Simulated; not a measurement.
# Os2Si2U, revPBE +U: a self-consistent calculation at fixed positions

Program: an electronic-structure code (development build), plane waves with its own PAW datasets. The cell is a known structure type with other elements put in, at an estimated volume. It was generated, and needn't be a real material.

## Input

Lengths are in Å, energies in eV and positions fractional. Keys for the starting density, mixing and convergence are left out.

```yaml
crystal:
  lattice:
    - [0.0, 4.122219, 0.0]
    - [4.122219, 0.0, 0.0]
    - [2.061109, 2.061109, -4.937877]
  atoms:
    - { symbol: Os, position: [0.75, 0.25, 0.5], spin: 2, spin_axis: [0.08172, 0.1258, 0.98868] }
    - { symbol: Os, position: [0.25, 0.75, 0.5], spin: 2, spin_axis: [0.86923, 0.30168, -0.3917] }
    - { symbol: Si, position: [0.375, 0.375, 0.25] }
    - { symbol: Si, position: [0.625, 0.625, 0.75] }
    - { symbol: U, position: [0.0, 0.0, 0.0], spin: 2, spin_axis: [-0.65805, 0.75033, -0.06303] }
kpoints:
  mp_grid: { grid: [5, 5, 4], shift: [0.0, 0.0, 0.5] }
magnetization:
  noncollinear: true
  spin_orbit: false
scf:
  occupations: { method: methfessel_paxton, width: 0.0132 }
hamiltonian:
  pseudopotentials: { kind: paw }
  xc: revpbe
  hubbard:
    projectors: all-electron-ortho-atomic
    sites:
      - { species: Os, l: d, u_eff: 0.61 }
      - { species: U, l: f, u_eff: 5.1 }
basis:
  ecutwfc: 420
```

## Result

- Free energy: -38167.3894 eV per cell, -7633.4779 eV per atom (its zero depends on the PAW datasets)
- Energy extrapolated to zero smearing: -38167.3894 eV per cell
- Valence electrons: 54
- k-points at the start of the run: 100
- Spin: spinor wavefunctions
- Total spin moment of the cell: about (-1.9, 2.0, -0.2) μB

Electrons near each atom are the smooth valence density's integral over a sphere (radii in Å: Os 1.40, Si 1.40, U 1.40). The spheres may overlap, only waves up to 11 Å⁻¹ are summed, and the values aren't ionic charges. The spin moments are the program's own, under a smooth weight round each atom that overlaps its neighbours', so an atom can show some of a neighbour's spin and they needn't add up to the total.

| Atom | Electrons | Spin moment (x, y, z), μB |
|---|---|---|
| Os 1 | 15.18 | 0.05, -0.06, 0.01 |
| Os 2 | 15.18 | 0.05, -0.06, 0.01 |
| Si 3 | 4.15 | 0.00, 0.00, 0.00 |
| Si 4 | 4.15 | 0.00, 0.00, 0.00 |
| U 5 | 10.92 | -1.52, 1.64, -0.17 |

Eigenvalues of the Hubbard occupation matrices (spin and orbital together):

- Os 1 5d: 0.62 0.64 0.68 0.72 0.72 0.74 0.75 0.75 0.78 0.79
- Os 2 5d: 0.62 0.64 0.68 0.72 0.72 0.74 0.75 0.75 0.78 0.79
- U 5 5f: 0.01 0.01 0.01 0.01 0.01 0.02 0.02 0.02 0.02 0.02 0.02 0.85 0.94 0.94

Long-wave Fourier components of the smooth valence density, as the integral over the cell of the density times exp(-iG·r), in electrons:

| h k l | d, Å | Re | Im |
|---|---|---|---|
| 0 0 1 | 4.938 | -16.2 | 0.00 |
| 0 1 0 | 3.804 | 5.05 | 0.00 |
| 1 0 0 | 3.804 | 5.05 | 0.00 |
| 0 1 1 | 3.804 | 5.05 | 0.00 |
| 1 0 1 | 3.804 | 5.05 | 0.00 |
| 1 -1 0 | 2.915 | -10.4 | 0.00 |
| 1 1 1 | 2.915 | -10.4 | 0.00 |
| 0 1 -1 | 2.572 | 5.09 | 0.00 |
| 1 0 -1 | 2.572 | 5.09 | 0.00 |
| 0 1 2 | 2.572 | 5.09 | 0.00 |
| 1 0 2 | 2.572 | 5.09 | 0.00 |
| 1 1 0 | 2.510 | 18.6 | 0.00 |
| 1 -1 1 | 2.510 | 18.6 | 0.00 |
| 1 -1 -1 | 2.510 | 18.6 | 0.00 |

This state isn't known to be the ground state. An open f shell has many self-consistent states, and a run often ends in a higher one.
